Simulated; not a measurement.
# PrO6Sn3H3, r2SCAN: a self-consistent calculation at fixed positions

Program: an electronic-structure code (development build), plane waves with its own PAW datasets. The cell is a known structure type with other elements put in, then strained and with its atoms displaced. It was generated, and needn't be a real material.

## Input

Lengths are in Å, energies in eV and positions fractional. Keys for the starting density, mixing and convergence are left out.

```yaml
crystal:
  lattice:
    - [6.218692, 3.614412, 1.572196]
    - [-6.131571, 3.458221, 1.584142]
    - [-0.091704, -7.00786, 1.432006]
  atoms:
    - { symbol: Pr, position: [0.48835, 0.481569, 0.483593] }
    - { symbol: O, position: [0.363255, 0.373551, 0.768014] }
    - { symbol: O, position: [0.769962, 0.365958, 0.363646] }
    - { symbol: O, position: [0.360053, 0.759475, 0.365] }
    - { symbol: O, position: [0.070712, 0.074158, 0.814572] }
    - { symbol: O, position: [0.823286, 0.070674, 0.078804] }
    - { symbol: O, position: [0.069483, 0.816189, 0.069937] }
    - { symbol: Sn, position: [0.099768, 0.102415, 0.639914] }
    - { symbol: Sn, position: [0.634644, 0.092222, 0.086785] }
    - { symbol: Sn, position: [0.100591, 0.64007, 0.100686] }
    - { symbol: H, position: [0.872172, 0.871665, 0.349265] }
    - { symbol: H, position: [0.352674, 0.87155, 0.873986] }
    - { symbol: H, position: [0.873757, 0.348373, 0.870644] }
kpoints:
  mp_grid: { grid: [4, 4, 4], shift: [0.5, 0.5, 0.5] }
magnetization:
  spin_polarized: false
scf:
  occupations: { method: fermi_dirac }
  lower_state_search: standard
hamiltonian:
  pseudopotentials: { kind: paw }
  xc: r2scan
basis:
  ecutwfc: 500
```

## Result

- Free energy: -28462.9578 eV per cell, -2189.4583 eV per atom (its zero depends on the PAW datasets)
- Energy extrapolated to zero smearing: -28462.7606 eV per cell
- Valence electrons: 94
- k-points at the start of the run: 32
- Spin: not polarised

Electrons near each atom are the smooth valence density's integral over a sphere (radii in Å: Pr 1.40, O 0.95, Sn 1.40, H 0.66). The spheres may overlap, only waves up to 11 Å⁻¹ are summed, and the values aren't ionic charges.

| Atom | Electrons |
|---|---|
| Pr 1 | 10.04 |
| O 2 | 6.38 |
| O 3 | 6.34 |
| O 4 | 6.51 |
| O 5 | 6.37 |
| O 6 | 6.23 |
| O 7 | 6.28 |
| Sn 8 | 16.97 |
| Sn 9 | 16.59 |
| Sn 10 | 16.98 |
| H 11 | 1.12 |
| H 12 | 1.14 |
| H 13 | 1.08 |

Long-wave Fourier components of the smooth valence density, as its integral over the cell times exp(-iG·r), in electrons:

| h k l | d, Å | Re | Im |
|---|---|---|---|
| 1 0 -1 | 6.174 | -0.13 | 0.51 |
| 1 -1 0 | 6.174 | 0.31 | 0.67 |
| 0 1 -1 | 6.040 | 0.09 | 0.11 |
| 1 0 0 | 4.239 | 8.38 | -6.84 |
| 0 1 0 | 4.231 | 7.81 | -6.31 |
| 0 0 1 | 4.163 | 8.47 | -6.16 |
| 2 -1 -1 | 3.591 | -16.3 | -9.41 |
| 1 1 -2 | 3.513 | -16.0 | 8.35 |
| 1 -2 1 | 3.512 | -15.8 | 6.38 |
| 1 1 -1 | 3.509 | -20.7 | 30.5 |
| 1 -1 -1 | 3.472 | -20.0 | -29.1 |
| 1 -1 1 | 3.432 | -20.5 | 29.5 |
| 2 0 -2 | 3.087 | 34.2 | -0.79 |
| 2 -2 0 | 3.087 | 34.0 | 0.50 |

This state isn't known to be the ground state.
